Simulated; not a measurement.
# ScV2O8K3, a composed functional: a self-consistent calculation at fixed positions

Program: an electronic-structure code (development build), plane waves with its own PAW datasets. The cell is strained, with displaced atoms. It was generated, and needn't be a real material.

## Input

Lengths are in Å, energies in eV and positions fractional. Keys for the starting density, mixing and convergence are left out.

```yaml
crystal:
  lattice:
    - [5.83409922, -0.12353563, 0.08813426]
    - [-3.02403466, 5.06486749, -0.01724823]
    - [0.1142941, 0.04015957, 7.71852681]
  atoms:
    - { symbol: Sc, position: [0.01644629, 0.00970747, 0.5025855] }
    - { symbol: V, position: [0.67438701, 0.36547608, 0.74298041] }
    - { symbol: V, position: [0.32691134, 0.68678656, 0.24326405] }
    - { symbol: O, position: [0.66228897, 0.33003419, 0.95688267] }
    - { symbol: O, position: [0.34739564, 0.6903902, 0.03522382] }
    - { symbol: O, position: [0.33196542, 0.16079749, 0.68071763] }
    - { symbol: O, position: [0.81664103, 0.13534821, 0.66064547] }
    - { symbol: O, position: [0.84120105, 0.64849906, 0.6660529] }
    - { symbol: O, position: [0.19448809, 0.36038475, 0.33380062] }
    - { symbol: O, position: [0.15085039, 0.83201059, 0.32689185] }
    - { symbol: O, position: [0.66590033, 0.84944442, 0.33927114] }
    - { symbol: K, position: [0.70280649, 0.36140942, 0.2907964] }
    - { symbol: K, position: [0.31573964, 0.65148606, 0.67716343] }
    - { symbol: K, position: [0.02446591, 0.01839256, 0.99468348] }
kpoints:
  mp_grid: { grid: [4, 4, 3], shift: [0.5, 0.0, 0.0] }
magnetization:
  spin_polarized: false
scf:
  occupations: { method: fermi_dirac, width: 0.1358 }
  lower_state_search: "off"
hamiltonian:
  pseudopotentials: { kind: paw }
  xc: { exchange: b88, correlation: pbe }
basis:
  ecutwfc: 420
```

## Result

- Free energy: -17167.3338 eV per cell, -1226.2381 eV per atom (its zero depends on the PAW datasets)
- Energy extrapolated to zero smearing: -17167.3336 eV per cell
- Valence electrons: 112
- k-points at the start of the run: 24
- Spin: not polarised

Electrons near each atom are the smooth valence density's integral over a sphere (radii in Å: Sc 1.40, V 1.40, O 0.95, K 1.40). The spheres may overlap, only waves up to 11 Å⁻¹ are summed, and the values aren't ionic charges.

| Atom | Electrons |
|---|---|
| Sc 1 | 9.87 |
| V 2 | 14.99 |
| V 3 | 14.49 |
| O 4 | 5.69 |
| O 5 | 5.74 |
| O 6 | 5.70 |
| O 7 | 5.61 |
| O 8 | 5.95 |
| O 9 | 5.68 |
| O 10 | 5.73 |
| O 11 | 5.63 |
| K 12 | 7.88 |
| K 13 | 7.87 |
| K 14 | 7.80 |

Long-wave Fourier components of the smooth valence density, as its integral over the cell times exp(-iG·r), in electrons:

| h k l | d, Å | Re | Im |
|---|---|---|---|
| 0 0 1 | 7.715 | -13.3 | 0.23 |
| 1 -1 0 | 5.132 | -3.32 | -2.46 |
| 0 1 0 | 5.000 | -3.07 | 1.69 |
| 1 0 0 | 4.944 | -0.51 | -1.43 |
| 1 -1 1 | 4.314 | 10.3 | 1.94 |
| 1 -1 -1 | 4.233 | -23.8 | -4.46 |
| 1 0 1 | 4.223 | -24.3 | -0.84 |
| 0 1 1 | 4.218 | 11.9 | -1.89 |
| 0 1 -1 | 4.174 | -23.0 | 0.36 |
| 1 0 -1 | 4.105 | 8.42 | -0.27 |
| 0 0 2 | 3.858 | -21.2 | -2.51 |
| 1 -1 2 | 3.115 | 19.9 | 5.75 |
| 1 0 2 | 3.089 | 12.9 | -0.61 |
| 0 1 2 | 3.071 | 21.7 | -0.34 |

This state isn't known to be the ground state.
